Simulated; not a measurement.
# Ce2O8V2, PBEsol: a self-consistent calculation at fixed positions

Program: an electronic-structure code (development build), plane waves with its own PAW datasets. The cell is strained, with displaced atoms. It was generated, and needn't be a real material.

## Input

Lengths are in Å, energies in eV and positions fractional. Keys for the starting density, mixing and convergence are left out.

```yaml
crystal:
  lattice:
    - [-3.603792, 3.762725, 3.294859]
    - [3.684683, -3.725168, 3.343976]
    - [3.651987, 3.773363, -3.252288]
  atoms:
    - { symbol: Ce, position: [0.884747, 0.132964, 0.749987] }
    - { symbol: Ce, position: [0.126627, 0.862861, 0.24987] }
    - { symbol: O, position: [0.27595, 0.206936, 0.077654] }
    - { symbol: O, position: [0.192756, 0.625023, 0.922315] }
    - { symbol: O, position: [0.642186, 0.213532, 0.441617] }
    - { symbol: O, position: [0.203027, 0.277865, 0.568178] }
    - { symbol: O, position: [0.719273, 0.786877, 0.91233] }
    - { symbol: O, position: [0.79857, 0.712364, 0.41917] }
    - { symbol: O, position: [0.367471, 0.776116, 0.571187] }
    - { symbol: O, position: [0.787218, 0.365341, 0.046845] }
    - { symbol: V, position: [0.376883, 0.631003, 0.76049] }
    - { symbol: V, position: [0.638316, 0.384275, 0.253746] }
kpoints:
  mp_grid: { grid: [4, 4, 4], shift: [0.0, 0.0, 0.0] }
magnetization:
  spin_polarized: false
scf:
  occupations: { method: tetrahedron }
  lower_state_search: "off"
hamiltonian:
  pseudopotentials: { kind: paw }
  xc: pbesol
basis:
  ecutwfc: 420
```

## Result

- Free energy: -23241.2163 eV per cell, -1936.7680 eV per atom (its zero depends on the PAW datasets)
- Valence electrons: 98
- k-points at the start of the run: 36
- Spin: not polarised

Electrons near each atom are the smooth valence density's integral over a sphere (radii in Å: Ce 1.40, O 0.95, V 1.40). The spheres may overlap, only waves up to 11 Å⁻¹ are summed, and the values aren't ionic charges.

| Atom | Electrons |
|---|---|
| Ce 1 | 9.24 |
| Ce 2 | 9.21 |
| O 3 | 5.61 |
| O 4 | 5.75 |
| O 5 | 5.64 |
| O 6 | 5.65 |
| O 7 | 5.67 |
| O 8 | 5.76 |
| O 9 | 5.71 |
| O 10 | 5.69 |
| V 11 | 14.77 |
| V 12 | 14.36 |

Long-wave Fourier components of the smooth valence density, as its integral over the cell times exp(-iG·r), in electrons:

| h k l | d, Å | Re | Im |
|---|---|---|---|
| 0 0 1 | 5.290 | 0.23 | 1.31 |
| 1 -1 0 | 5.223 | -0.96 | -0.09 |
| 1 0 0 | 5.008 | -5.38 | 0.62 |
| 0 1 0 | 4.982 | -9.39 | 0.57 |
| 0 1 -1 | 4.953 | 5.67 | 0.21 |
| 1 0 -1 | 4.862 | -6.45 | 0.02 |
| 1 -1 1 | 3.768 | -39.2 | -0.40 |
| 1 -1 -1 | 3.667 | 38.1 | 0.46 |
| 1 1 -1 | 3.318 | -0.50 | -0.57 |
| 1 0 1 | 3.030 | 14.8 | -0.76 |
| 0 1 1 | 2.998 | -14.7 | 0.46 |
| 1 -2 1 | 2.981 | 17.0 | 1.89 |
| 0 1 -2 | 2.979 | 15.7 | -0.90 |
| 2 -1 0 | 2.978 | 16.8 | -0.99 |

This state isn't known to be the ground state.
